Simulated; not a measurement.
# As2Si2Cs2, a composed functional: a self-consistent calculation at fixed positions

Program: an electronic-structure code (development build), plane waves with its own PAW datasets. The cell is a known structure type with other elements put in, then strained and with its atoms displaced. It was generated, and needn't be a real material.

## Input

Lengths are in Å, energies in eV and positions fractional. Keys for the starting density, mixing and convergence are left out.

```yaml
crystal:
  lattice:
    - [3.801006, -0.049667, -0.06994]
    - [-0.049667, 4.086948, -0.021607]
    - [-0.185428, -0.057286, 10.162362]
  atoms:
    - { symbol: As, position: [0.956415, 0.477088, 0.195035] }
    - { symbol: As, position: [0.474571, 0.959978, 0.781007] }
    - { symbol: Si, position: [0.022224, 0.96854, 0.006519] }
    - { symbol: Si, position: [0.490133, 0.517869, 0.997045] }
    - { symbol: Cs, position: [0.954385, 0.510944, 0.657309] }
    - { symbol: Cs, position: [0.465127, 0.135291, 0.371812] }
kpoints:
  mp_grid: { grid: [3, 3, 1], shift: [0, 0, 0] }
magnetization:
  spin_polarized: false
scf:
  occupations: { method: gaussian, width: 0.0149 }
hamiltonian:
  pseudopotentials: { kind: paw }
  xc: { preset: r2scan0, exx: 0.086 }
basis:
  ecutwfc: 500
```

## Result

The hybrid ran on the mesh above. Its free energy and density were then corrected to a 5×5×2 mesh, by adding the change that an r2SCAN run showed between the two meshes.

- Free energy: -22374.8670 eV per cell, -3729.1445 eV per atom (its zero depends on the PAW datasets)
- Valence electrons: 56
- k-points at the start of the run: 5
- Spin: not polarised

Electrons near each atom are the smooth valence density's integral over a sphere (radii in Å: As 1.40, Si 1.40, Cs 1.40). The spheres may overlap, only waves up to 11 Å⁻¹ are summed, and the values aren't ionic charges.

| Atom | Electrons |
|---|---|
| As 1 | 14.06 |
| As 2 | 14.02 |
| Si 3 | 2.96 |
| Si 4 | 3.00 |
| Cs 5 | 6.80 |
| Cs 6 | 6.77 |

Long-wave Fourier components of the smooth valence density, as its integral over the cell times exp(-iG·r), in electrons:

| h k l | d, Å | Re | Im |
|---|---|---|---|
| 0 0 1 | 10.157 | 4.90 | 1.45 |
| 0 0 2 | 5.078 | -19.6 | -3.02 |
| 0 1 0 | 4.086 | -1.84 | -1.42 |
| 0 1 -1 | 3.806 | 5.64 | -13.3 |
| 1 0 0 | 3.798 | -0.40 | 1.22 |
| 0 1 1 | 3.775 | -8.25 | 18.6 |
| 1 0 -1 | 3.601 | -0.96 | 15.4 |
| 1 0 1 | 3.515 | 5.06 | -14.8 |
| 0 0 3 | 3.386 | -6.17 | -5.33 |
| 0 1 -2 | 3.202 | -0.91 | -16.5 |
| 0 1 2 | 3.165 | 0.53 | 14.5 |
| 1 0 -2 | 3.097 | -3.23 | 14.9 |
| 1 0 2 | 2.989 | 4.42 | -16.6 |
| 1 -1 0 | 2.818 | -21.3 | -3.61 |

This state isn't known to be the ground state.
